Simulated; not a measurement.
# YRu2Ge2, LDA with spin-orbit coupling: a self-consistent calculation at fixed positions

Program: an electronic-structure code (development build), plane waves with its own PAW datasets. The cell is strained, with displaced atoms. It was generated, and needn't be a real material.

## Input

Lengths are in Å, energies in eV and positions fractional. Keys for the starting density, mixing and convergence are left out.

```yaml
crystal:
  lattice:
    - [0.038173, 4.264391, -0.018911]
    - [4.21308, 0.038173, 0.031302]
    - [2.089187, 2.173297, -5.051129]
  atoms:
    - { symbol: "Y", position: [0.988984, 0.01722, 0.987704] }
    - { symbol: Ru, position: [0.747837, 0.251243, 0.487138], spin: 2, spin_axis: [0.35516, 0.36946, -0.8587] }
    - { symbol: Ru, position: [0.251659, 0.742372, 0.503206], spin: 2, spin_axis: [0.35516, 0.36946, -0.8587] }
    - { symbol: Ge, position: [0.387788, 0.37372, 0.234007] }
    - { symbol: Ge, position: [0.608494, 0.631414, 0.760386] }
kpoints:
  mp_grid: { grid: [5, 5, 4], shift: [0.5, 0.5, 0.5] }
magnetization:
  noncollinear: true
  spin_orbit: true
scf:
  occupations: { method: fermi_dirac }
hamiltonian:
  pseudopotentials: { kind: paw_fr }
  xc: lda
basis:
  ecutwfc: 420
```

## Result

- Free energy: -23700.3779 eV per cell, -4740.0756 eV per atom (its zero depends on the PAW datasets)
- Energy extrapolated to zero smearing: -23700.3215 eV per cell
- Valence electrons: 71
- k-points at the start of the run: 100
- Spin: spinor wavefunctions, with every site's spin moment under 0.01 μB

Electrons near each atom are the smooth valence density's integral over a sphere (radii in Å: Y 1.40, Ru 1.40, Ge 1.40). The spheres may overlap, only waves up to 11 Å⁻¹ are summed, and the values aren't ionic charges.

| Atom | Electrons |
|---|---|
| Y 1 | 8.81 |
| Ru 2 | 15.25 |
| Ru 3 | 15.25 |
| Ge 4 | 13.44 |
| Ge 5 | 13.42 |

Long-wave Fourier components of the smooth valence density, as its integral over the cell times exp(-iG·r), in electrons:

| h k l | d, Å | Re | Im |
|---|---|---|---|
| 0 0 1 | 5.057 | -16.5 | -0.14 |
| 1 0 1 | 3.942 | -7.25 | 0.60 |
| 1 0 0 | 3.916 | -10.5 | 0.28 |
| 0 1 0 | 3.909 | -9.14 | -0.51 |
| 0 1 1 | 3.868 | -10.9 | -0.27 |
| 1 1 1 | 3.024 | 5.28 | -0.56 |
| 1 -1 0 | 2.970 | 5.06 | 1.81 |
| 1 0 2 | 2.656 | 14.1 | 1.42 |
| 0 1 -1 | 2.651 | 17.6 | -1.24 |
| 1 0 -1 | 2.633 | 14.0 | -0.08 |
| 0 1 2 | 2.613 | 15.5 | 0.49 |
| 1 1 0 | 2.600 | 22.2 | 0.20 |
| 1 1 2 | 2.591 | 22.5 | 1.91 |
| 1 -1 1 | 2.580 | 20.0 | 1.24 |

This state isn't known to be the ground state.
